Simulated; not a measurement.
# BrS, r2SCAN: a self-consistent calculation at fixed positions

Program: an electronic-structure code (development build), plane waves with its own PAW datasets. The cell is a known structure type with other elements put in, at an estimated volume. It was generated, and needn't be a real material.

## Input

Lengths are in Å, energies in eV and positions fractional. Keys for the starting density, mixing and convergence are left out.

```yaml
crystal:
  lattice:
    - [0.0, 2.92898, 2.92898]
    - [2.92898, 0.0, 2.92898]
    - [2.92898, 2.92898, 0.0]
  atoms:
    - { symbol: Br, position: [0.0, 0.0, 0.0] }
    - { symbol: S, position: [0.25, 0.25, 0.25] }
kpoints:
  mp_grid: { grid: [5, 5, 5], shift: [0.0, 0.0, 0.0] }
magnetization:
  spin_polarized: false
scf:
  occupations: { method: fermi_dirac }
  lower_state_search: "off"
hamiltonian:
  pseudopotentials: { kind: paw }
  xc: r2scan
basis:
  ecutwfc: 500
```

## Result

- Free energy: -3695.8907 eV per cell, -1847.9454 eV per atom (its zero depends on the PAW datasets)
- Energy extrapolated to zero smearing: -3695.8664 eV per cell
- Valence electrons: 13
- k-points at the start of the run: 10
- Spin: not polarised

Electrons near each atom are the smooth valence density's integral over a sphere (radii in Å: Br 1.40, S 1.32). The spheres may overlap, only waves up to 11 Å⁻¹ are summed, and the values aren't ionic charges.

| Atom | Electrons |
|---|---|
| Br 1 | 6.03 |
| S 2 | 5.12 |

Long-wave Fourier components of the smooth valence density, as its integral over the cell times exp(-iG·r), in electrons:

| h k l | d, Å | Re | Im |
|---|---|---|---|
| 0 0 1 | 3.382 | 3.34 | -3.04 |
| 0 1 0 | 3.382 | 3.34 | -3.04 |
| 1 0 0 | 3.382 | 3.34 | -3.04 |
| 1 1 1 | 3.382 | 3.34 | 3.04 |
| 0 1 1 | 2.929 | 0.21 | 0.00 |
| 1 0 1 | 2.929 | 0.21 | 0.00 |
| 1 1 0 | 2.929 | 0.21 | 0.00 |
| 0 1 -1 | 2.071 | 1.85 | 0.00 |
| 1 0 -1 | 2.071 | 1.85 | 0.00 |
| 1 1 2 | 2.071 | 1.85 | 0.00 |
| 1 2 1 | 2.071 | 1.85 | 0.00 |
| 1 -1 0 | 2.071 | 1.85 | 0.00 |
| 2 1 1 | 2.071 | 1.85 | 0.00 |
| 0 1 2 | 1.766 | 0.30 | 0.38 |

This state isn't known to be the ground state.
